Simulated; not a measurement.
# SbTh, a composed functional: a self-consistent calculation at fixed positions

Program: an electronic-structure code (development build), plane waves with its own PAW datasets. The cell is a known structure type with other elements put in, at an estimated volume. It was generated, and needn't be a real material.

## Input

Lengths are in Å, energies in eV and positions fractional. Keys for the starting density, mixing and convergence are left out.

```yaml
crystal:
  lattice:
    - [0.0, 3.193948, 3.193948]
    - [3.193948, 0.0, 3.193948]
    - [3.193948, 3.193948, 0.0]
  atoms:
    - { symbol: Sb, position: [0.5, 0.5, 0.5] }
    - { symbol: Th, position: [0.0, 0.0, 0.0] }
kpoints:
  mp_grid: { grid: [3, 3, 3], shift: [0, 0, 0] }
magnetization:
  spin_polarized: false
scf:
  occupations: { method: fermi_dirac }
hamiltonian:
  pseudopotentials: { kind: paw }
  xc:
    exchange: pbe
    correlation: pbe
    exx: { coeff: 0.209, omega: 0.22 }
basis:
  ecutwfc: 420
```

## Result

The hybrid ran on the mesh above. Its free energy and density were then corrected to a 5×5×5 mesh, by adding the change that a PBE run showed between the two meshes.

- Free energy: -19725.7484 eV per cell, -9862.8742 eV per atom (its zero depends on the PAW datasets)
- Valence electrons: 27
- k-points at the start of the run: 4
- Spin: not polarised

Electrons near each atom are the smooth valence density's integral over a sphere (radii in Å: Sb 1.40, Th 1.40). The spheres may overlap, only waves up to 11 Å⁻¹ are summed, and the values aren't ionic charges.

| Atom | Electrons |
|---|---|
| Sb 1 | 13.34 |
| Th 2 | 8.42 |

Long-wave Fourier components of the smooth valence density, as its integral over the cell times exp(-iG·r), in electrons:

| h k l | d, Å | Re | Im |
|---|---|---|---|
| 0 0 1 | 3.688 | -5.09 | 0.00 |
| 0 1 0 | 3.688 | -5.09 | 0.00 |
| 1 0 0 | 3.688 | -5.09 | 0.00 |
| 1 1 1 | 3.688 | -5.09 | 0.00 |
| 0 1 1 | 3.194 | 13.5 | 0.00 |
| 1 0 1 | 3.194 | 13.5 | 0.00 |
| 1 1 0 | 3.194 | 13.5 | 0.00 |
| 1 2 1 | 2.259 | 8.46 | 0.00 |
| 2 1 1 | 2.259 | 8.46 | 0.00 |
| 0 1 -1 | 2.259 | 8.46 | 0.00 |
| 1 0 -1 | 2.259 | 8.46 | 0.00 |
| 1 1 2 | 2.259 | 8.46 | 0.00 |
| 1 -1 0 | 2.259 | 8.46 | 0.00 |
| 0 1 2 | 1.926 | -4.65 | 0.00 |

This state isn't known to be the ground state.
